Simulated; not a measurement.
# Mn12Y, PBE: a self-consistent calculation at fixed positions

Program: an electronic-structure code (development build), plane waves with its own PAW datasets. The cell is disordered. It was generated, and needn't be a real material.

## Input

Lengths are in Å, energies in eV and positions fractional. Keys for the starting density, mixing and convergence are left out.

```yaml
crystal:
  lattice:
    - [5.840586, 0.633262, -1.118033]
    - [1.132393, 7.468085, -0.964827]
    - [-0.863867, -0.537523, 4.856157]
  atoms:
    - { symbol: Mn, position: [0.954456, 0.175689, 0.319463] }
    - { symbol: Mn, position: [0.073071, 0.544247, 0.230193] }
    - { symbol: Mn, position: [0.084091, 0.430013, 0.723296] }
    - { symbol: Mn, position: [0.588562, 0.936986, 0.606388] }
    - { symbol: "Y", position: [0.637094, 0.554807, 0.33031] }
    - { symbol: Mn, position: [0.398223, 0.964216, 0.086271] }
    - { symbol: Mn, position: [0.181719, 0.85271, 0.327678] }
    - { symbol: Mn, position: [0.245244, 0.698042, 0.737664] }
    - { symbol: Mn, position: [0.688641, 0.702075, 0.911387] }
    - { symbol: Mn, position: [0.778969, 0.334797, 0.853126] }
    - { symbol: Mn, position: [0.989787, 0.014751, 0.716024] }
    - { symbol: Mn, position: [0.403806, 0.247206, 0.474328] }
    - { symbol: Mn, position: [0.467854, 0.241754, 0.991878] }
kpoints:
  mp_grid: { grid: [4, 3, 4], shift: [0.0, 0.0, 0.5] }
magnetization:
  spin_polarized: false
scf:
  occupations: { method: fermi_dirac }
  lower_state_search: "off"
hamiltonian:
  pseudopotentials: { kind: paw }
  xc: pbe
basis:
  ecutwfc: 420
```

## Result

- Free energy: -50623.9911 eV per cell, -3894.1532 eV per atom (its zero depends on the PAW datasets)
- Energy extrapolated to zero smearing: -50623.5505 eV per cell
- Valence electrons: 191
- k-points at the start of the run: 24
- Spin: not polarised

Electrons near each atom are the smooth valence density's integral over a sphere (radii in Å: Mn 1.40, Y 1.40). The spheres may overlap, only waves up to 11 Å⁻¹ are summed, and the values aren't ionic charges.

| Atom | Electrons |
|---|---|
| Mn 1 | 14.42 |
| Mn 2 | 14.61 |
| Mn 3 | 14.73 |
| Mn 4 | 14.57 |
| Y 5 | 9.14 |
| Mn 6 | 14.74 |
| Mn 7 | 14.59 |
| Mn 8 | 14.60 |
| Mn 9 | 14.62 |
| Mn 10 | 14.64 |
| Mn 11 | 14.53 |
| Mn 12 | 14.59 |
| Mn 13 | 14.60 |

Long-wave Fourier components of the smooth valence density, as its integral over the cell times exp(-iG·r), in electrons:

| h k l | d, Å | Re | Im |
|---|---|---|---|
| 0 1 0 | 7.213 | 5.36 | -6.39 |
| 1 0 0 | 5.457 | 1.28 | -12.6 |
| 1 1 0 | 4.841 | -5.23 | -7.14 |
| 0 0 1 | 4.549 | 0.21 | 12.2 |
| 1 1 -1 | 4.271 | -1.12 | -10.1 |
| 1 0 -1 | 4.212 | 1.11 | 12.5 |
| 0 1 -1 | 4.193 | -7.73 | 4.37 |
| 1 -1 0 | 3.986 | -24.6 | -4.83 |
| 0 2 0 | 3.607 | -5.35 | 6.60 |
| 0 1 1 | 3.576 | -10.8 | -1.51 |
| 1 2 0 | 3.329 | 27.0 | -7.60 |
| 1 2 -1 | 3.303 | 17.0 | -16.8 |
| 1 -1 -1 | 3.221 | 11.7 | -15.5 |
| 0 2 -1 | 3.103 | 5.76 | 0.95 |

This state isn't known to be the ground state.
